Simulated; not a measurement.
# Os2CsSi2, PBE +U with spin-orbit coupling: a self-consistent calculation at fixed positions

Program: an electronic-structure code (development build), plane waves with its own PAW datasets. The cell is a known structure type with other elements put in, then strained and with its atoms displaced. It was generated, and needn't be a real material.

## Input

Lengths are in Å, energies in eV and positions fractional. Keys for the starting density, mixing and convergence are left out.

```yaml
crystal:
  lattice:
    - [0.018494, 4.5643, 0.007911]
    - [4.544986, 0.018494, -0.015077]
    - [2.299258, 2.282206, -5.327254]
  atoms:
    - { symbol: Os, position: [0.746552, 0.233531, 0.461944] }
    - { symbol: Os, position: [0.276016, 0.747932, 0.495902] }
    - { symbol: Cs, position: [0.040283, 0.108174, 0.950391] }
    - { symbol: Si, position: [0.430799, 0.314266, 0.263968] }
    - { symbol: Si, position: [0.634565, 0.570654, 0.691677] }
kpoints:
  mp_grid: { grid: [4, 4, 4], shift: [0.0, 0.5, 0.5] }
magnetization:
  noncollinear: true
  spin_orbit: true
scf:
  occupations: { method: cold, width: 0.223 }
hamiltonian:
  pseudopotentials: { kind: paw_fr }
  xc: pbe
  hubbard:
    projectors: all-electron-ortho-atomic
    sites: [{ species: Os, l: d, u_eff: 4.28 }]
basis:
  ecutwfc: 420
```

## Result

- Free energy: -29762.6191 eV per cell, -5952.5238 eV per atom (its zero depends on the PAW datasets)
- Energy extrapolated to zero smearing: -29762.6254 eV per cell
- Valence electrons: 49
- k-points at the start of the run: 32
- Spin: spinor wavefunctions, with every site's spin moment under 0.01 μB

Electrons near each atom are the smooth valence density's integral over a sphere (radii in Å: Os 1.40, Cs 1.40, Si 1.40). The spheres may overlap, only waves up to 11 Å⁻¹ are summed, and the values aren't ionic charges.

| Atom | Electrons |
|---|---|
| Os 1 | 14.95 |
| Os 2 | 14.84 |
| Cs 3 | 6.78 |
| Si 4 | 3.72 |
| Si 5 | 3.53 |

Eigenvalues of the Hubbard occupation matrices (spin and orbital together):

- Os 1 5d: 0.53 0.53 0.69 0.69 0.77 0.77 0.84 0.84 0.90 0.90
- Os 2 5d: 0.51 0.51 0.68 0.68 0.78 0.78 0.83 0.83 0.90 0.90

Long-wave Fourier components of the smooth valence density, as its integral over the cell times exp(-iG·r), in electrons:

| h k l | d, Å | Re | Im |
|---|---|---|---|
| 0 0 1 | 5.324 | -21.5 | -1.78 |
| 1 0 0 | 4.200 | -0.71 | -0.40 |
| 0 1 1 | 4.190 | -0.88 | -3.50 |
| 1 0 1 | 4.190 | 8.11 | 0.67 |
| 0 1 0 | 4.170 | 2.26 | -4.03 |
| 1 1 1 | 3.234 | -13.9 | -3.51 |
| 1 -1 0 | 3.208 | -14.2 | 2.44 |
| 1 0 -1 | 2.807 | 3.23 | -1.77 |
| 0 1 2 | 2.806 | 7.93 | 2.16 |
| 1 0 2 | 2.797 | -1.06 | 0.02 |
| 0 1 -1 | 2.788 | 3.82 | -1.80 |
| 1 1 2 | 2.767 | 16.7 | 2.77 |
| 1 1 0 | 2.761 | 18.2 | -2.17 |
| 1 -1 -1 | 2.756 | 18.4 | -3.89 |

A later search on this cell and these settings reached a lower state, so the state above isn't the ground state.
